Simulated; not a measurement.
# Zr6In3NSc3, r2SCAN: a self-consistent calculation at fixed positions

Program: an electronic-structure code (development build), plane waves with its own PAW datasets. The cell is a stack of two films. It was generated, and needn't be a real material.

## Input

Lengths are in Å, energies in eV and positions fractional. Keys for the starting density, mixing and convergence are left out.

```yaml
crystal:
  lattice:
    - [4.534525, 0.129411, 0.056864]
    - [-0.129411, -4.519213, -0.063782]
    - [0.178586, 0.200312, 14.210019]
  atoms:
    - { symbol: Zr, position: [0.465278, 0.21654, 0.245688] }
    - { symbol: Zr, position: [0.519668, 0.14238, 0.555223] }
    - { symbol: Zr, position: [0.024663, 0.151691, 0.074419] }
    - { symbol: Zr, position: [0.99681, 0.180916, 0.402696] }
    - { symbol: Zr, position: [0.507412, 0.661451, 0.087376] }
    - { symbol: Zr, position: [0.553413, 0.690014, 0.42636] }
    - { symbol: In, position: [0.023569, 0.659768, 0.229597] }
    - { symbol: In, position: [0.976373, 0.714639, 0.557985] }
    - { symbol: In, position: [0.792078, 0.682322, 0.881578] }
    - { symbol: "N", position: [0.333114, 0.18686, 0.738306] }
    - { symbol: Sc, position: [0.327712, 0.637391, 0.748222] }
    - { symbol: Sc, position: [0.798205, 0.152274, 0.732194] }
    - { symbol: Sc, position: [0.360023, 0.173059, 0.89533] }
kpoints:
  mp_grid: { grid: [4, 4, 2], shift: [0.0, 0.5, 0.5] }
magnetization:
  spin_polarized: false
scf:
  occupations: { method: fermi_dirac }
  lower_state_search: "off"
hamiltonian:
  pseudopotentials: { kind: paw }
  xc: r2scan
basis:
  ecutwfc: 500
```

## Result

- Free energy: -48815.8621 eV per cell, -3755.0663 eV per atom (its zero depends on the PAW datasets)
- Energy extrapolated to zero smearing: -48815.6681 eV per cell
- Valence electrons: 149
- k-points at the start of the run: 16
- Spin: not polarised

Electrons near each atom are the smooth valence density's integral over a sphere (radii in Å: Zr 1.40, In 1.40, N 1.02, Sc 1.40). The spheres may overlap, only waves up to 11 Å⁻¹ are summed, and the values aren't ionic charges.

| Atom | Electrons |
|---|---|
| Zr 1 | 9.95 |
| Zr 2 | 10.11 |
| Zr 3 | 9.95 |
| Zr 4 | 10.03 |
| Zr 5 | 9.96 |
| Zr 6 | 10.17 |
| In 7 | 11.63 |
| In 8 | 11.71 |
| In 9 | 11.66 |
| N 10 | 4.89 |
| Sc 11 | 9.71 |
| Sc 12 | 9.67 |
| Sc 13 | 9.55 |

Long-wave Fourier components of the smooth valence density, as its integral over the cell times exp(-iG·r), in electrons:

| h k l | d, Å | Re | Im |
|---|---|---|---|
| 0 0 1 | 14.203 | -4.33 | 2.51 |
| 0 0 2 | 7.101 | -4.67 | 0.51 |
| 0 0 3 | 4.734 | -18.0 | -4.49 |
| 1 0 0 | 4.528 | -2.91 | 1.51 |
| 0 1 0 | 4.512 | 1.17 | 1.09 |
| 1 0 1 | 4.344 | -4.86 | -10.9 |
| 0 1 -1 | 4.335 | -4.91 | -5.48 |
| 1 0 -1 | 4.285 | 0.52 | 1.85 |
| 0 1 1 | 4.267 | -2.42 | 3.54 |
| 1 0 2 | 3.860 | -3.00 | 4.65 |
| 0 1 -2 | 3.856 | 3.62 | 7.35 |
| 1 0 -2 | 3.777 | 5.04 | 11.5 |
| 0 1 2 | 3.763 | 6.86 | 4.88 |
| 0 0 4 | 3.551 | 5.71 | -2.11 |

This state isn't known to be the ground state.
